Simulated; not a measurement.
# V2O2, PBE +U: a self-consistent calculation at fixed positions

Program: an electronic-structure code (development build), plane waves with its own PAW datasets. The cell is a known structure type with other elements put in, at an estimated volume. It was generated, and needn't be a real material.

## Input

Lengths are in Å, energies in eV and positions fractional. Keys for the starting density, mixing and convergence are left out.

```yaml
crystal:
  lattice:
    - [4.41208033, 2.20604017, 2.20604017]
    - [2.20604017, 4.41208033, 2.20604017]
    - [2.20604017, 2.20604017, 4.41208033]
  atoms:
    - { symbol: V, position: [0.0, 0.0, 0.0], spin: 3.0 }
    - { symbol: V, position: [0.5, 0.5, 0.5], spin: -3.0 }
    - { symbol: O, position: [0.25, 0.25, 0.25] }
    - { symbol: O, position: [0.75, 0.75, 0.75] }
kpoints:
  mp_grid: { grid: [7, 7, 7], shift: [0.0, 0.0, 0.0] }
magnetization:
  spin_polarized: true
scf:
  occupations: { method: fermi_dirac, width: 0.0481 }
hamiltonian:
  pseudopotentials: { kind: paw }
  xc: pbe
  hubbard:
    projectors: all-electron-ortho-atomic
    sites: [{ species: V, l: d, u_eff: 6.09 }]
basis:
  ecutwfc: 420
```

## Result

- Free energy: -6956.8298 eV per cell, -1739.2075 eV per atom (its zero depends on the PAW datasets)
- Energy extrapolated to zero smearing: -6956.8298 eV per cell
- Valence electrons: 38
- k-points at the start of the run: 44
- Spin: collinear
- Total spin moment of the cell: about 0.0 μB

Electrons near each atom are the smooth valence density's integral over a sphere (radii in Å: V 1.40, O 0.95). The spheres may overlap, only waves up to 11 Å⁻¹ are summed, and the values aren't ionic charges. The spin moments are the program's own, from other spheres that don't overlap.

| Atom | Electrons | Spin moment, μB |
|---|---|---|
| V 1 | 12.15 | 2.33 |
| V 2 | 12.15 | -2.33 |
| O 3 | 5.76 | 0.00 |
| O 4 | 5.76 | 0.00 |

Long-wave Fourier components of the smooth valence density, as its integral over the cell times exp(-iG·r), in electrons:

| h k l | d, Å | Re | Im |
|---|---|---|---|
| 2 2 2 | 2.547 | 6.81 | 0.00 |
| 0 1 1 | 2.547 | 6.80 | 0.00 |
| 1 0 1 | 2.547 | 6.80 | 0.00 |
| 1 1 0 | 2.547 | 6.80 | 0.00 |
| 1 1 2 | 2.206 | 19.8 | 0.00 |
| 1 2 1 | 2.206 | 19.8 | 0.00 |
| 2 1 1 | 2.206 | 19.8 | 0.00 |
| 2 3 3 | 1.560 | 12.1 | 0.00 |
| 3 2 3 | 1.560 | 12.1 | 0.00 |
| 3 3 2 | 1.560 | 12.1 | 0.00 |
| 0 1 -1 | 1.560 | 12.1 | 0.00 |
| 1 0 -1 | 1.560 | 12.1 | 0.00 |
| 1 -1 0 | 1.560 | 12.1 | 0.00 |
| 3 3 4 | 1.330 | 3.25 | 0.00 |

This state isn't known to be the ground state.
